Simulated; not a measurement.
# Nb2Cs2Cd2Se6, revPBE: a self-consistent calculation at fixed positions

Program: an electronic-structure code (development build), plane waves with its own PAW datasets. The cell is a known structure type with other elements put in, then strained and with its atoms displaced. It was generated, and needn't be a real material.

## Input

Lengths are in Å, energies in eV and positions fractional. Keys for the starting density, mixing and convergence are left out.

```yaml
crystal:
  lattice:
    - [4.286461, -0.003924, 0.063017]
    - [2.150552, -7.648758, 0.090833]
    - [-0.164643, 0.083081, -11.003131]
  atoms:
    - { symbol: Nb, position: [0.014382, 0.003128, 0.997364] }
    - { symbol: Nb, position: [0.983842, 0.020003, 0.503951] }
    - { symbol: Cs, position: [0.771195, 0.509382, 0.751062] }
    - { symbol: Cs, position: [0.235835, 0.472051, 0.246671] }
    - { symbol: Cd, position: [0.447773, 0.091139, 0.747256] }
    - { symbol: Cd, position: [0.54168, 0.933265, 0.253324] }
    - { symbol: Se, position: [0.336133, 0.243519, 0.951076] }
    - { symbol: Se, position: [0.62156, 0.757893, 0.448637] }
    - { symbol: Se, position: [0.630877, 0.75602, 0.049348] }
    - { symbol: Se, position: [0.383185, 0.232671, 0.540869] }
    - { symbol: Se, position: [0.049075, 0.883939, 0.75692] }
    - { symbol: Se, position: [0.94257, 0.093536, 0.254629] }
kpoints:
  mp_grid: { grid: [5, 3, 2], shift: [0.5, 0.0, 0.5] }
magnetization:
  spin_polarized: false
scf:
  occupations: { method: methfessel_paxton, width: 0.0148 }
  lower_state_search: "off"
hamiltonian:
  pseudopotentials: { kind: paw }
  xc: revpbe
basis:
  ecutwfc: 420
```

## Result

- Free energy: -69836.6577 eV per cell, -5819.7215 eV per atom (its zero depends on the PAW datasets)
- Energy extrapolated to zero smearing: -69836.6573 eV per cell
- Valence electrons: 180
- k-points at the start of the run: 15
- Spin: not polarised

Electrons near each atom are the smooth valence density's integral over a sphere (radii in Å: Nb 1.40, Cs 1.40, Cd 1.40, Se 1.40). The spheres may overlap, only waves up to 11 Å⁻¹ are summed, and the values aren't ionic charges.

| Atom | Electrons |
|---|---|
| Nb 1 | 10.93 |
| Nb 2 | 10.96 |
| Cs 3 | 6.70 |
| Cs 4 | 6.71 |
| Cd 5 | 18.88 |
| Cd 6 | 18.99 |
| Se 7 | 15.06 |
| Se 8 | 14.99 |
| Se 9 | 14.99 |
| Se 10 | 15.10 |
| Se 11 | 15.04 |
| Se 12 | 15.21 |

Long-wave Fourier components of the smooth valence density, as its integral over the cell times exp(-iG·r), in electrons:

| h k l | d, Å | Re | Im |
|---|---|---|---|
| 0 0 1 | 10.999 | -0.43 | -0.54 |
| 0 1 0 | 7.646 | 68.1 | -3.18 |
| 0 1 -1 | 6.324 | -16.7 | 3.99 |
| 0 1 1 | 6.234 | 13.2 | -0.06 |
| 0 0 2 | 5.499 | -7.93 | 3.36 |
| 0 1 -2 | 4.497 | -17.9 | -2.25 |
| 0 1 2 | 4.433 | -18.2 | 0.49 |
| 1 1 0 | 4.128 | -31.4 | -0.11 |
| 1 0 0 | 4.125 | -21.6 | -1.58 |
| 1 1 -1 | 3.907 | 13.3 | -2.58 |
| 1 0 -1 | 3.893 | -15.2 | -5.87 |
| 1 0 1 | 3.831 | 23.3 | -1.39 |
| 1 1 1 | 3.824 | -15.7 | -2.11 |
| 0 2 0 | 3.823 | -1.88 | -4.64 |

This state isn't known to be the ground state.
